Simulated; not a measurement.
# Ba2Fe4S6, PBE: a self-consistent calculation at fixed positions

Program: an electronic-structure code (development build), plane waves with its own PAW datasets. The cell is strained, with displaced atoms. It was generated, and needn't be a real material.

## Input

Lengths are in Å, energies in eV and positions fractional. Keys for the starting density, mixing and convergence are left out.

```yaml
crystal:
  lattice:
    - [4.405422, 5.721651, 0.041081]
    - [4.360507, -5.686487, -0.012905]
    - [-0.016957, -0.025436, -5.320091]
  atoms:
    - { symbol: Ba, position: [0.685138, 0.316893, 0.754326] }
    - { symbol: Ba, position: [0.304278, 0.684037, 0.244338] }
    - { symbol: Fe, position: [0.862071, 0.863638, 0.995926] }
    - { symbol: Fe, position: [0.139261, 0.15308, 0.488995] }
    - { symbol: Fe, position: [0.156178, 0.152937, 0.992853] }
    - { symbol: Fe, position: [0.852598, 0.841016, 0.514108] }
    - { symbol: S, position: [0.580449, 0.829977, 0.735627] }
    - { symbol: S, position: [0.413106, 0.18129, 0.255593] }
    - { symbol: S, position: [0.841009, 0.583721, 0.246481] }
    - { symbol: S, position: [0.155631, 0.409406, 0.740061] }
    - { symbol: S, position: [0.124589, 0.894565, 0.742044] }
    - { symbol: S, position: [0.898184, 0.115446, 0.234042] }
kpoints:
  mp_grid: { grid: [3, 3, 4], shift: [0.0, 0.0, 0.0] }
magnetization:
  spin_polarized: false
scf:
  occupations: { method: fermi_dirac }
  lower_state_search: "off"
hamiltonian:
  pseudopotentials: { kind: paw }
  xc: pbe
basis:
  ecutwfc: 420
```

## Result

- Free energy: -35244.0303 eV per cell, -2937.0025 eV per atom (its zero depends on the PAW datasets)
- Energy extrapolated to zero smearing: -35243.8457 eV per cell
- Valence electrons: 120
- k-points at the start of the run: 19
- Spin: not polarised

Electrons near each atom are the smooth valence density's integral over a sphere (radii in Å: Ba 1.40, Fe 1.40, S 1.32). The spheres may overlap, only waves up to 11 Å⁻¹ are summed, and the values aren't ionic charges.

| Atom | Electrons |
|---|---|
| Ba 1 | 7.31 |
| Ba 2 | 7.31 |
| Fe 3 | 15.95 |
| Fe 4 | 16.12 |
| Fe 5 | 16.09 |
| Fe 6 | 15.90 |
| S 7 | 5.30 |
| S 8 | 5.34 |
| S 9 | 5.31 |
| S 10 | 5.37 |
| S 11 | 5.54 |
| S 12 | 5.63 |

Long-wave Fourier components of the smooth valence density, as its integral over the cell times exp(-iG·r), in electrons:

| h k l | d, Å | Re | Im |
|---|---|---|---|
| 1 0 0 | 6.977 | 35.2 | -1.40 |
| 0 1 0 | 6.924 | 32.2 | -1.22 |
| 1 -1 0 | 5.704 | 49.4 | -0.34 |
| 0 0 1 | 5.320 | -0.05 | 1.27 |
| 1 1 0 | 4.383 | -10.2 | -0.23 |
| 1 0 -1 | 4.253 | 3.73 | -0.77 |
| 0 1 1 | 4.220 | 1.89 | -0.29 |
| 0 1 -1 | 4.217 | 1.05 | -2.63 |
| 1 0 1 | 4.208 | -3.80 | -0.84 |
| 1 -1 -1 | 3.909 | 0.43 | -1.09 |
| 1 -1 1 | 3.872 | -0.50 | 0.53 |
| 2 -1 0 | 3.498 | 37.8 | 0.27 |
| 2 0 0 | 3.489 | -16.9 | 0.00 |
| 1 -2 0 | 3.478 | 35.1 | 1.61 |

This state isn't known to be the ground state.
